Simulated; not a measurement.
# NaNbO3, a composed functional: a self-consistent calculation at fixed positions

Program: an electronic-structure code (development build), plane waves with its own PAW datasets. The cell is strained, with displaced atoms. It was generated, and needn't be a real material.

## Input

Lengths are in Å, energies in eV and positions fractional. Keys for the starting density, mixing and convergence are left out.

```yaml
crystal:
  lattice:
    - [3.862123, -0.063009, 0.025491]
    - [-0.063009, 4.005535, 0.069278]
    - [0.025491, 0.069278, 3.980773]
  atoms:
    - { symbol: Na, position: [0.029356, 0.998418, 0.985452], spin: 0.0 }
    - { symbol: Nb, position: [0.481789, 0.516524, 0.511197], spin: 1.0 }
    - { symbol: O, position: [0.419592, 0.512739, 0.955076], spin: 0.0 }
    - { symbol: O, position: [0.002827, 0.520545, 0.487641], spin: 0.0 }
    - { symbol: O, position: [0.529916, 0.962095, 0.480918], spin: 0.0 }
kpoints:
  mp_grid: { grid: [3, 3, 3], shift: [0, 0, 0] }
magnetization:
  spin_polarized: true
scf:
  occupations: { method: fermi_dirac, width: 0.0125 }
hamiltonian:
  pseudopotentials: { kind: paw }
  xc: { exchange: pbesol, correlation: pbesol, exx: { coeff: 0.298 } }
basis:
  ecutwfc: 420
```

## Result

The hybrid ran on the mesh above. Its free energy and density were then corrected to a 5×5×5 mesh, by adding the change that a PBEsol run showed between the two meshes.

- Free energy: -7690.2254 eV per cell, -1538.0451 eV per atom (its zero depends on the PAW datasets)
- Valence electrons: 40
- k-points at the start of the run: 14
- Spin: collinear, with every site's spin moment under 0.01 μB

Electrons near each atom are the smooth valence density's integral over a sphere (radii in Å: Na 1.40, Nb 1.40, O 0.95). The spheres may overlap, only waves up to 11 Å⁻¹ are summed, and the values aren't ionic charges.

| Atom | Electrons |
|---|---|
| Na 1 | 8.23 |
| Nb 2 | 12.60 |
| O 3 | 5.85 |
| O 4 | 5.87 |
| O 5 | 5.84 |

Long-wave Fourier components of the smooth valence density, as the integral over the cell of the density times exp(-iG·r), in electrons:

| h k l | d, Å | Re | Im |
|---|---|---|---|
| 0 1 0 | 4.002 | -6.37 | 3.33 |
| 0 0 1 | 3.979 | -6.47 | 1.72 |
| 1 0 0 | 3.860 | -5.40 | -3.93 |
| 0 1 1 | 2.872 | 8.62 | -3.19 |
| 1 -1 0 | 2.825 | 7.66 | 3.87 |
| 1 0 1 | 2.790 | 9.41 | -4.01 |
| 0 1 -1 | 2.773 | 8.35 | -0.58 |
| 1 0 -1 | 2.752 | 7.64 | -2.44 |
| 1 1 0 | 2.735 | 7.60 | 1.09 |
| 1 -1 -1 | 2.319 | 11.4 | -3.81 |
| 1 1 1 | 2.290 | 11.0 | 2.56 |
| 1 -1 1 | 2.288 | 10.5 | 1.03 |
| 1 1 -1 | 2.219 | 11.4 | -2.40 |
| 0 2 0 | 2.001 | 17.7 | -0.46 |

This state isn't known to be the ground state.
